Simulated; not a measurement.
# KBa2In2Cl2O5, r2SCAN: a self-consistent calculation at fixed positions

Program: an electronic-structure code (development build), plane waves with its own PAW datasets. The cell is a crystal's, with a point defect. It was generated, and needn't be a real material.

## Input

Lengths are in Å, energies in eV and positions fractional. Keys for the starting density, mixing and convergence are left out.

```yaml
crystal:
  lattice:
    - [0.002885, 4.259517, 0.028493]
    - [4.170111, 0.002885, 0.043574]
    - [1.958279, 2.047359, -12.399073]
  atoms:
    - { symbol: K, position: [0.526548, 0.529848, 0.990516] }
    - { symbol: Ba, position: [0.320304, 0.353604, 0.324678] }
    - { symbol: Ba, position: [0.644181, 0.665288, 0.688806] }
    - { symbol: In, position: [0.064521, 0.069754, 0.826799] }
    - { symbol: In, position: [0.876391, 0.88578, 0.165574] }
    - { symbol: Cl, position: [0.226681, 0.19565, 0.594347] }
    - { symbol: Cl, position: [0.809559, 0.790526, 0.418952] }
    - { symbol: O, position: [0.605197, 0.076203, 0.804102] }
    - { symbol: O, position: [0.119262, 0.576895, 0.801994] }
    - { symbol: O, position: [0.35751, 0.914097, 0.207147] }
    - { symbol: O, position: [0.939204, 0.433854, 0.185567] }
    - { symbol: O, position: [0.007059, 0.964231, 0.001698] }
kpoints:
  mp_grid: { grid: [4, 4, 2], shift: [0.0, 0.5, 0.5] }
magnetization:
  spin_polarized: false
scf:
  occupations: { method: fermi_dirac }
  lower_state_search: "off"
hamiltonian:
  pseudopotentials: { kind: paw }
  xc: r2scan
total_charge: -1
basis:
  ecutwfc: 500
```

## Result

- Free energy: -29709.4427 eV per cell, -2475.7869 eV per atom (its zero depends on the PAW datasets)
- Energy extrapolated to zero smearing: -29709.4427 eV per cell
- Valence electrons: 100
- k-points at the start of the run: 16
- Spin: not polarised

Electrons near each atom are the smooth valence density's integral over a sphere (radii in Å: K 1.40, Ba 1.40, In 1.40, Cl 1.28, O 0.95). The spheres may overlap, only waves up to 11 Å⁻¹ are summed, and the values aren't ionic charges.

| Atom | Electrons |
|---|---|
| K 1 | 7.86 |
| Ba 2 | 7.47 |
| Ba 3 | 7.54 |
| In 4 | 11.70 |
| In 5 | 11.85 |
| Cl 6 | 6.31 |
| Cl 7 | 6.30 |
| O 8 | 5.76 |
| O 9 | 5.75 |
| O 10 | 5.70 |
| O 11 | 5.75 |
| O 12 | 5.68 |

Long-wave Fourier components of the smooth valence density, as its integral over the cell times exp(-iG·r), in electrons:

| h k l | d, Å | Re | Im |
|---|---|---|---|
| 0 0 1 | 12.432 | 15.4 | 1.55 |
| 0 0 2 | 6.216 | -20.7 | 0.54 |
| 1 0 0 | 4.207 | 12.5 | 0.21 |
| 1 0 1 | 4.189 | 11.1 | 0.95 |
| 0 0 3 | 4.144 | -13.6 | -2.00 |
| 0 1 0 | 4.126 | 10.9 | 5.68 |
| 0 1 1 | 4.098 | 11.9 | 5.06 |
| 1 0 -1 | 3.809 | 3.59 | 4.09 |
| 1 0 2 | 3.768 | 1.85 | 2.04 |
| 0 1 -1 | 3.756 | -0.47 | 1.56 |
| 0 1 2 | 3.694 | 1.77 | 0.77 |
| 1 0 -2 | 3.256 | -9.19 | 2.93 |
| 0 1 -2 | 3.228 | -9.47 | 0.39 |
| 1 0 3 | 3.214 | -8.28 | -4.99 |

This state isn't known to be the ground state.
